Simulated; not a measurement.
# Ag3AsSe4, PBE: a self-consistent calculation at fixed positions

Program: an electronic-structure code (development build), plane waves with its own PAW datasets. The cell is a known structure type with other elements put in, then strained and with its atoms displaced. It was generated, and needn't be a real material.

## Input

Lengths are in Å, energies in eV and positions fractional. Keys for the starting density, mixing and convergence are left out.

```yaml
crystal:
  lattice:
    - [0.006804, 5.760833, -0.003724]
    - [5.767257, 0.006804, 0.011361]
    - [2.875712, 2.887529, -5.727034]
  atoms:
    - { symbol: Ag, position: [0.49045, 0.492768, 0.001712] }
    - { symbol: As, position: [0.990803, 0.012788, 0.007537] }
    - { symbol: Se, position: [0.58981, 0.608882, 0.284867] }
    - { symbol: Se, position: [0.389258, 0.865379, 0.721074] }
    - { symbol: Se, position: [0.109696, 0.117315, 0.280994] }
    - { symbol: Se, position: [0.877861, 0.386599, 0.73964] }
    - { symbol: Ag, position: [0.730763, 0.239589, 0.496132] }
    - { symbol: Ag, position: [0.245277, 0.742114, 0.506943] }
kpoints:
  mp_grid: { grid: [4, 4, 3], shift: [0.0, 0.0, 0.5] }
magnetization:
  spin_polarized: false
scf:
  occupations: { method: fermi_dirac }
  lower_state_search: "off"
hamiltonian:
  pseudopotentials: { kind: paw }
  xc: pbe
basis:
  ecutwfc: 420
```

## Result

- Free energy: -49502.8116 eV per cell, -6187.8514 eV per atom (its zero depends on the PAW datasets)
- Energy extrapolated to zero smearing: -49502.7358 eV per cell
- Valence electrons: 136
- k-points at the start of the run: 26
- Spin: not polarised

Electrons near each atom are the smooth valence density's integral over a sphere (radii in Å: Ag 1.40, As 1.40, Se 1.40). The spheres may overlap, only waves up to 11 Å⁻¹ are summed, and the values aren't ionic charges.

| Atom | Electrons |
|---|---|
| Ag 1 | 18.19 |
| As 2 | 13.75 |
| Se 3 | 15.19 |
| Se 4 | 15.22 |
| Se 5 | 15.18 |
| Se 6 | 15.14 |
| Ag 7 | 18.35 |
| Ag 8 | 18.50 |

Long-wave Fourier components of the smooth valence density, as its integral over the cell times exp(-iG·r), in electrons:

| h k l | d, Å | Re | Im |
|---|---|---|---|
| 0 0 1 | 5.731 | -12.9 | -0.13 |
| 0 1 0 | 5.160 | -5.15 | -0.99 |
| 1 0 1 | 5.150 | -1.52 | 0.98 |
| 1 0 0 | 5.144 | -6.78 | -1.01 |
| 0 1 1 | 5.144 | -7.46 | -4.60 |
| 1 1 1 | 4.081 | -3.18 | -2.13 |
| 1 -1 0 | 4.071 | -3.39 | 4.63 |
| 1 1 0 | 3.327 | 54.7 | -40.7 |
| 1 -1 1 | 3.325 | 49.8 | -44.7 |
| 1 1 2 | 3.321 | 50.4 | 48.0 |
| 1 -1 -1 | 3.313 | 48.0 | 47.5 |
| 0 1 -1 | 3.191 | -1.31 | -1.32 |
| 1 0 2 | 3.186 | -6.67 | 0.42 |
| 1 0 -1 | 3.182 | 0.66 | 0.68 |

This state isn't known to be the ground state.
